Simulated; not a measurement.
# BaB2O5Cu, r2SCAN: a self-consistent calculation at fixed positions

Program: an electronic-structure code (development build), plane waves with its own PAW datasets. The cell matches entry 1510883 of the Crystallography Open Database, at 1.010 times its volume per atom.

## Input

Lengths are in Å, energies in eV and positions fractional. Keys for the starting density, mixing and convergence are left out.

```yaml
crystal:
  lattice:
    - [3.25334789, 4.5978309, 0.0]
    - [3.25334789, -4.5978309, 0.0]
    - [0.42615095, 0.0, -3.9614289]
  atoms:
    - { symbol: Ba, position: [0.0, 0.0, 0.0] }
    - { symbol: B, position: [0.4879, 0.8705, 0.6] }
    - { symbol: B, position: [0.1295, 0.5121, 0.4] }
    - { symbol: O, position: [0.238, 0.762, 0.5] }
    - { symbol: O, position: [0.5411, 0.0853, 0.757] }
    - { symbol: O, position: [0.9147, 0.4589, 0.243] }
    - { symbol: O, position: [0.6666, 0.7608, 0.535] }
    - { symbol: O, position: [0.2392, 0.3334, 0.465] }
    - { symbol: Cu, position: [0.5898, 0.4102, 0.5] }
kpoints:
  mp_grid: { grid: [4, 4, 5], shift: [0.0, 0.0, 0.5] }
magnetization:
  spin_polarized: false
scf:
  occupations: { method: gaussian, width: 0.021 }
  lower_state_search: "off"
hamiltonian:
  pseudopotentials: { kind: paw }
  xc: r2scan
basis:
  ecutwfc: 500
```

## Result

- Free energy: -15759.8987 eV per cell, -1751.0999 eV per atom (its zero depends on the PAW datasets)
- Energy extrapolated to zero smearing: -15759.8974 eV per cell
- Valence electrons: 65
- k-points at the start of the run: 27
- Spin: not polarised

Electrons near each atom are the smooth valence density's integral over a sphere (radii in Å: Ba 1.40, B 1.15, O 0.95, Cu 1.40). The spheres may overlap, only waves up to 11 Å⁻¹ are summed, and the values aren't ionic charges.

| Atom | Electrons |
|---|---|
| Ba 1 | 7.34 |
| B 2 | 5.31 |
| B 3 | 5.31 |
| O 4 | 6.01 |
| O 5 | 5.89 |
| O 6 | 5.89 |
| O 7 | 5.91 |
| O 8 | 5.91 |
| Cu 9 | 19.09 |

Long-wave Fourier components of the smooth valence density, as its integral over the cell times exp(-iG·r), in electrons:

| h k l | d, Å | Re | Im |
|---|---|---|---|
| 0 1 0 | 5.291 | -11.0 | -5.52 |
| 1 0 0 | 5.291 | -11.0 | 5.52 |
| 1 -1 0 | 4.598 | 3.52 | -10.3 |
| 0 0 1 | 3.961 | -28.3 | 0.00 |
| 0 1 1 | 3.313 | 17.5 | 12.3 |
| 1 0 1 | 3.313 | 17.5 | -12.3 |
| 1 1 0 | 3.235 | 6.72 | 0.00 |
| 0 1 -1 | 3.046 | 18.9 | -8.51 |
| 1 0 -1 | 3.046 | 18.9 | 8.51 |
| 1 -1 1 | 3.001 | -4.72 | 7.37 |
| 1 -1 -1 | 3.001 | -4.72 | 7.37 |
| 1 -2 0 | 2.770 | 4.47 | 13.8 |
| 2 -1 0 | 2.770 | 4.47 | 13.8 |
| 1 1 1 | 2.648 | -11.5 | 0.00 |

This state isn't known to be the ground state.
